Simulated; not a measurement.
# RhNb, r2SCAN: a self-consistent calculation at fixed positions

Program: an electronic-structure code (development build), plane waves with its own PAW datasets. The cell matches entry 2310202 of the Crystallography Open Database, at 0.983 times its volume per atom.

## Input

Lengths are in Å, energies in eV and positions fractional. Keys for the starting density, mixing and convergence are left out.

```yaml
crystal:
  lattice:
    - [2.82530575, 0.0, 0.0]
    - [0.0, 2.82530575, 0.0]
    - [0.0, 0.0, 3.78662548]
  atoms:
    - { symbol: Rh, position: [0.5, 0.5, 0.5] }
    - { symbol: Nb, position: [0.0, 0.0, 0.0] }
kpoints:
  mp_grid: { grid: [6, 6, 5], shift: [0.0, 0.0, 0.5] }
magnetization:
  spin_polarized: false
scf:
  occupations: { method: fermi_dirac, width: 0.0821 }
  lower_state_search: "off"
hamiltonian:
  pseudopotentials: { kind: paw }
  xc: r2scan
basis:
  ecutwfc: 500
```

## Result

- Free energy: -10979.7980 eV per cell, -5489.8990 eV per atom (its zero depends on the PAW datasets)
- Energy extrapolated to zero smearing: -10979.7832 eV per cell
- Valence electrons: 30
- k-points at the start of the run: 30
- Spin: not polarised

Electrons near each atom are the smooth valence density's integral over a sphere (radii in Å: Rh 1.40, Nb 1.40). The spheres may overlap, only waves up to 11 Å⁻¹ are summed, and the values aren't ionic charges.

| Atom | Electrons |
|---|---|
| Rh 1 | 16.59 |
| Nb 2 | 11.54 |

Long-wave Fourier components of the smooth valence density, as its integral over the cell times exp(-iG·r), in electrons:

| h k l | d, Å | Re | Im |
|---|---|---|---|
| 0 0 1 | 3.787 | -4.14 | 0.00 |
| 0 1 0 | 2.825 | -3.89 | 0.00 |
| 1 0 0 | 2.825 | -3.89 | 0.00 |
| 0 1 1 | 2.264 | 12.5 | 0.00 |
| 0 1 -1 | 2.264 | 12.5 | 0.00 |
| 1 0 1 | 2.264 | 12.5 | 0.00 |
| 1 0 -1 | 2.264 | 12.5 | 0.00 |
| 1 1 0 | 1.998 | 10.2 | 0.00 |
| 1 -1 0 | 1.998 | 10.2 | 0.00 |
| 0 0 2 | 1.893 | 9.38 | 0.00 |
| 1 1 1 | 1.767 | -2.53 | 0.00 |
| 1 1 -1 | 1.767 | -2.53 | 0.00 |
| 1 -1 1 | 1.767 | -2.53 | 0.00 |
| 1 -1 -1 | 1.767 | -2.53 | 0.00 |

This state isn't known to be the ground state.
